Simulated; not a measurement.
# VK3O8C, a composed functional: a self-consistent calculation at fixed positions

Program: an electronic-structure code (development build), plane waves with its own PAW datasets. The cell is strained, with displaced atoms. It was generated, and needn't be a real material.

## Input

Lengths are in Å, energies in eV and positions fractional. Keys for the starting density, mixing and convergence are left out.

```yaml
crystal:
  lattice:
    - [4.43278795, 4.57310127, -0.01583202]
    - [4.42756347, -4.56804369, -0.00047288]
    - [3.00282719, 0.00947918, -4.63968518]
  atoms:
    - { symbol: V, position: [0.42086435, 0.41377853, 0.79292876] }
    - { symbol: K, position: [0.00462005, 0.0065408, 0.72033568] }
    - { symbol: K, position: [0.76303585, 0.3333459, 0.16207942] }
    - { symbol: K, position: [0.32811359, 0.76926293, 0.15445639] }
    - { symbol: O, position: [0.31259019, 0.32975657, 0.13176839] }
    - { symbol: O, position: [0.65696567, 0.65885208, 0.71461434] }
    - { symbol: O, position: [0.64947158, 0.65276461, 0.35271098] }
    - { symbol: O, position: [0.92475043, 0.91813073, 0.3167839] }
    - { symbol: O, position: [0.4512828, 0.15738914, 0.70421304] }
    - { symbol: O, position: [0.15983478, 0.43916037, 0.69831313] }
    - { symbol: O, position: [0.64346244, 0.21885925, 0.73596622] }
    - { symbol: O, position: [0.24289871, 0.64738276, 0.72463469] }
    - { symbol: C, position: [0.74427052, 0.75734231, 0.43521574] }
kpoints:
  mp_grid: { grid: [3, 3, 4], shift: [0.0, 0.5, 0.0] }
magnetization:
  spin_polarized: false
scf:
  occupations: { method: fermi_dirac, width: 0.08 }
  lower_state_search: "off"
hamiltonian:
  pseudopotentials: { kind: paw }
  xc: { exchange: r2scan, correlation: pbe }
basis:
  ecutwfc: 500
```

## Result

- Free energy: -12346.8107 eV per cell, -949.7547 eV per atom (its zero depends on the PAW datasets)
- Energy extrapolated to zero smearing: -12346.8107 eV per cell
- Valence electrons: 92
- k-points at the start of the run: 19
- Spin: not polarised

Electrons near each atom are the smooth valence density's integral over a sphere (radii in Å: V 1.40, K 1.40, O 0.95, C 1.06). The spheres may overlap, only waves up to 11 Å⁻¹ are summed, and the values aren't ionic charges.

| Atom | Electrons |
|---|---|
| V 1 | 14.65 |
| K 2 | 7.84 |
| K 3 | 7.87 |
| K 4 | 7.88 |
| O 5 | 5.81 |
| O 6 | 6.06 |
| O 7 | 6.18 |
| O 8 | 5.99 |
| O 9 | 5.90 |
| O 10 | 5.70 |
| O 11 | 5.88 |
| O 12 | 5.71 |
| C 13 | 6.38 |

Long-wave Fourier components of the smooth valence density, as its integral over the cell times exp(-iG·r), in electrons:

| h k l | d, Å | Re | Im |
|---|---|---|---|
| 0 1 0 | 5.768 | -13.2 | -2.44 |
| 1 0 0 | 5.763 | -14.4 | -2.47 |
| 1 0 1 | 4.721 | 6.30 | -17.7 |
| 0 1 1 | 4.707 | 7.21 | -16.1 |
| 0 0 1 | 4.634 | -1.22 | 16.8 |
| 1 -1 0 | 4.571 | 17.5 | 0.66 |
| 1 1 1 | 4.236 | -11.3 | 2.31 |
| 1 1 0 | 3.715 | 13.3 | 12.3 |
| 1 -1 1 | 3.260 | -7.42 | 3.80 |
| 1 -1 -1 | 3.249 | -6.85 | -4.66 |
| 2 0 1 | 3.110 | 6.44 | 22.7 |
| 0 2 1 | 3.104 | 8.80 | 21.5 |
| 0 1 -1 | 3.041 | -13.7 | -1.85 |
| 1 0 -1 | 3.036 | -13.0 | -0.13 |

This state isn't known to be the ground state.
